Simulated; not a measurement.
# Mn2O6Ba2, r2SCAN +U: a self-consistent calculation at fixed positions

Program: an electronic-structure code (development build), plane waves with its own PAW datasets. The cell is a known structure type with other elements put in, at an estimated volume. It was generated, and needn't be a real material.

## Input

Lengths are in Å, energies in eV and positions fractional. Keys for the starting density, mixing and convergence are left out.

```yaml
crystal:
  lattice:
    - [4.05887152, 0.0, 4.05887152]
    - [0.0, 4.05887152, 0.0]
    - [4.05887152, 0.0, -4.05887152]
  atoms:
    - { symbol: Mn, position: [0.0, 0.5, 0.5] }
    - { symbol: Mn, position: [0.5, 0.5, 0.0] }
    - { symbol: O, position: [0.25, 0.5, 0.25] }
    - { symbol: O, position: [0.75, 0.5, 0.75] }
    - { symbol: O, position: [0.25, 0.5, 0.75] }
    - { symbol: O, position: [0.75, 0.5, 0.25] }
    - { symbol: O, position: [0.0, 0.0, 0.5] }
    - { symbol: O, position: [0.5, 0.0, 0.0] }
    - { symbol: Ba, position: [0.0, 0.0, 0.0] }
    - { symbol: Ba, position: [0.5, 0.0, 0.5] }
kpoints:
  mp_grid: { grid: [3, 5, 3], shift: [0.0, 0.0, 0.0] }
magnetization:
  spin_polarized: true
scf:
  occupations: { method: fermi_dirac, width: 0.052 }
hamiltonian:
  pseudopotentials: { kind: paw }
  xc: r2scan
  hubbard:
    projectors: all-electron-ortho-atomic
    sites:
      - { species: Mn, l: d, u_eff: 3.21 }
      - { species: O, l: p, u_eff: 4.53 }
basis:
  ecutwfc: 500
```

## Result

- Free energy: -23144.9213 eV per cell, -2314.4921 eV per atom (its zero depends on the PAW datasets)
- Energy extrapolated to zero smearing: -23144.9144 eV per cell
- Valence electrons: 86
- k-points at the start of the run: 23 (the crystal's symmetry wasn't imposed)
- Spin: collinear
- Total spin moment of the cell: about 6.0 μB

Electrons near each atom are the smooth valence density's integral over a sphere (radii in Å: Mn 1.40, O 0.95, Ba 1.40). The spheres may overlap, only waves up to 11 Å⁻¹ are summed, and the values aren't ionic charges. The spin moments are the program's own, from other spheres that don't overlap.

| Atom | Electrons | Spin moment, μB |
|---|---|---|
| Mn 1 | 14.61 | 3.65 |
| Mn 2 | 14.61 | 3.65 |
| O 3 | 5.53 | -0.81 |
| O 4 | 5.68 | -0.33 |
| O 5 | 5.71 | -0.23 |
| O 6 | 5.71 | -0.23 |
| O 7 | 5.71 | -0.24 |
| O 8 | 5.71 | -0.24 |
| Ba 9 | 7.39 | 0.00 |
| Ba 10 | 7.39 | 0.00 |

Long-wave Fourier components of the smooth valence density, as its integral over the cell times exp(-iG·r), in electrons:

| h k l | d, Å | Re | Im |
|---|---|---|---|
| 0 0 1 | 5.740 | 0.00 | 0.21 |
| 1 0 0 | 5.740 | 0.00 | 0.21 |
| 0 1 0 | 4.059 | -23.1 | 0.00 |
| 1 0 1 | 4.059 | -23.0 | 0.00 |
| 1 0 -1 | 4.059 | -23.7 | 0.00 |
| 0 1 1 | 3.314 | 0.00 | -0.13 |
| 0 1 -1 | 3.314 | 0.00 | 0.13 |
| 1 1 0 | 3.314 | 0.00 | -0.13 |
| 1 -1 0 | 3.314 | 0.00 | -0.13 |
| 0 0 2 | 2.870 | 17.4 | 0.00 |
| 1 1 1 | 2.870 | 16.9 | 0.00 |
| 1 1 -1 | 2.870 | 17.2 | 0.00 |
| 1 -1 1 | 2.870 | 16.9 | 0.00 |
| 1 -1 -1 | 2.870 | 17.2 | 0.00 |

This state isn't known to be the ground state.
